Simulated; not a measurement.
# Cu2Er2, r2SCAN: a self-consistent calculation at fixed positions

Program: an electronic-structure code (development build), plane waves with its own PAW datasets. The cell matches entry 1524171 of the Crystallography Open Database, at 1.023 times its volume per atom.

## Input

Lengths are in Å, energies in eV and positions fractional. Keys for the starting density, mixing and convergence are left out.

```yaml
crystal:
  lattice:
    - [3.45497562, 0.0, 0.0]
    - [0.0, 3.45497562, 0.0]
    - [0.0, 0.0, 6.90995125]
  atoms:
    - { symbol: Cu, position: [0.0, 0.0, 0.0], spin: 1.0 }
    - { symbol: Cu, position: [0.0, 0.0, 0.5], spin: 1.0 }
    - { symbol: Er, position: [0.5, 0.5, 0.25], spin: -3.0 }
    - { symbol: Er, position: [0.5, 0.5, 0.75], spin: -3.0 }
kpoints:
  mp_grid: { grid: [5, 5, 3], shift: [0.5, 0.5, 0.0] }
magnetization:
  spin_polarized: true
scf:
  occupations: { method: methfessel_paxton, width: 0.0447 }
hamiltonian:
  pseudopotentials: { kind: paw }
  xc: r2scan
basis:
  ecutwfc: 500
```

## Result

- Free energy: -37462.6219 eV per cell, -9365.6555 eV per atom (its zero depends on the PAW datasets)
- Energy extrapolated to zero smearing: -37462.6220 eV per cell
- Valence electrons: 82
- k-points at the start of the run: 38 (the crystal's symmetry wasn't imposed)
- Spin: collinear
- Total spin moment of the cell: about -6.1 μB

Electrons near each atom are the smooth valence density's integral over a sphere (radii in Å: Cu 1.40, Er 1.40). The spheres may overlap, only waves up to 11 Å⁻¹ are summed, and the values aren't ionic charges. The spin moments are the program's own, from other spheres that don't overlap.

| Atom | Electrons | Spin moment, μB |
|---|---|---|
| Cu 1 | 18.49 | -0.03 |
| Cu 2 | 18.49 | -0.03 |
| Er 3 | 19.80 | -2.95 |
| Er 4 | 19.80 | -2.95 |

Long-wave Fourier components of the smooth valence density, as its integral over the cell times exp(-iG·r), in electrons:

| h k l | d, Å | Re | Im |
|---|---|---|---|
| 0 0 2 | 3.455 | -0.26 | 0.00 |
| 0 1 0 | 3.455 | -0.23 | 0.00 |
| 1 0 0 | 3.455 | -0.24 | 0.00 |
| 0 1 2 | 2.443 | 50.7 | 0.00 |
| 0 1 -2 | 2.443 | 50.7 | 0.00 |
| 1 0 2 | 2.443 | 50.7 | 0.00 |
| 1 0 -2 | 2.443 | 50.7 | 0.00 |
| 1 1 0 | 2.443 | 50.7 | 0.00 |
| 1 -1 0 | 2.443 | 50.7 | 0.00 |
| 1 1 2 | 1.995 | 2.19 | 0.00 |
| 1 1 -2 | 1.995 | 2.19 | 0.00 |
| 1 -1 2 | 1.995 | 2.19 | 0.00 |
| 1 -1 -2 | 1.995 | 2.19 | 0.00 |
| 0 0 4 | 1.728 | 36.7 | 0.00 |

This state isn't known to be the ground state. An open f shell has many self-consistent states, and a run often ends in a higher one.
